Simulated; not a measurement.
# IOsBi2O4, PBE: a self-consistent calculation at fixed positions

Program: an electronic-structure code (development build), plane waves with its own PAW datasets. The cell is a known structure type with other elements put in, at an estimated volume. It was generated, and needn't be a real material.

## Input

Lengths are in Å, energies in eV and positions fractional. Keys for the starting density, mixing and convergence are left out.

```yaml
crystal:
  lattice:
    - [3.82416, 0.0, 0.0]
    - [0.0, 3.82416, 0.0]
    - [0.0, 0.0, 9.422729]
  atoms:
    - { symbol: I, position: [0.0, 0.0, 0.5] }
    - { symbol: Os, position: [0.0, 0.0, 0.0] }
    - { symbol: Bi, position: [0.5, 0.5, 0.7429] }
    - { symbol: Bi, position: [0.5, 0.5, 0.2571] }
    - { symbol: O, position: [0.5, 0.0, 0.862] }
    - { symbol: O, position: [0.0, 0.5, 0.862] }
    - { symbol: O, position: [0.5, 0.0, 0.138] }
    - { symbol: O, position: [0.0, 0.5, 0.138] }
kpoints:
  mp_grid: { grid: [5, 5, 2], shift: [0.0, 0.0, 0.0] }
magnetization:
  spin_polarized: false
scf:
  occupations: { method: fermi_dirac, width: 0.0516 }
  lower_state_search: "off"
hamiltonian:
  pseudopotentials: { kind: paw }
  xc: pbe
basis:
  ecutwfc: 420
```

## Result

- Free energy: -45955.1790 eV per cell, -5744.3974 eV per atom (its zero depends on the PAW datasets)
- Energy extrapolated to zero smearing: -45955.1630 eV per cell
- Valence electrons: 87
- k-points at the start of the run: 12
- Spin: not polarised

Electrons near each atom are the smooth valence density's integral over a sphere (radii in Å: I 1.40, Os 1.40, Bi 1.40, O 0.95). The spheres may overlap, only waves up to 11 Å⁻¹ are summed, and the values aren't ionic charges.

| Atom | Electrons |
|---|---|
| I 1 | 15.14 |
| Os 2 | 14.36 |
| Bi 3 | 12.80 |
| Bi 4 | 12.80 |
| O 5 | 5.63 |
| O 6 | 5.63 |
| O 7 | 5.63 |
| O 8 | 5.63 |

Long-wave Fourier components of the smooth valence density, as its integral over the cell times exp(-iG·r), in electrons:

| h k l | d, Å | Re | Im |
|---|---|---|---|
| 0 0 1 | 9.423 | 12.8 | 0.00 |
| 0 0 2 | 4.711 | 0.42 | 0.00 |
| 0 1 0 | 3.824 | 3.73 | 0.00 |
| 1 0 0 | 3.824 | 3.73 | 0.00 |
| 0 1 1 | 3.543 | -0.21 | 0.00 |
| 0 1 -1 | 3.543 | -0.21 | 0.00 |
| 1 0 1 | 3.543 | -0.21 | 0.00 |
| 1 0 -1 | 3.543 | -0.21 | 0.00 |
| 0 0 3 | 3.141 | -14.5 | 0.00 |
| 0 1 2 | 2.969 | 34.4 | 0.00 |
| 0 1 -2 | 2.969 | 34.4 | 0.00 |
| 1 0 2 | 2.969 | 34.4 | 0.00 |
| 1 0 -2 | 2.969 | 34.4 | 0.00 |
| 1 1 0 | 2.704 | 14.7 | 0.00 |

This state isn't known to be the ground state.
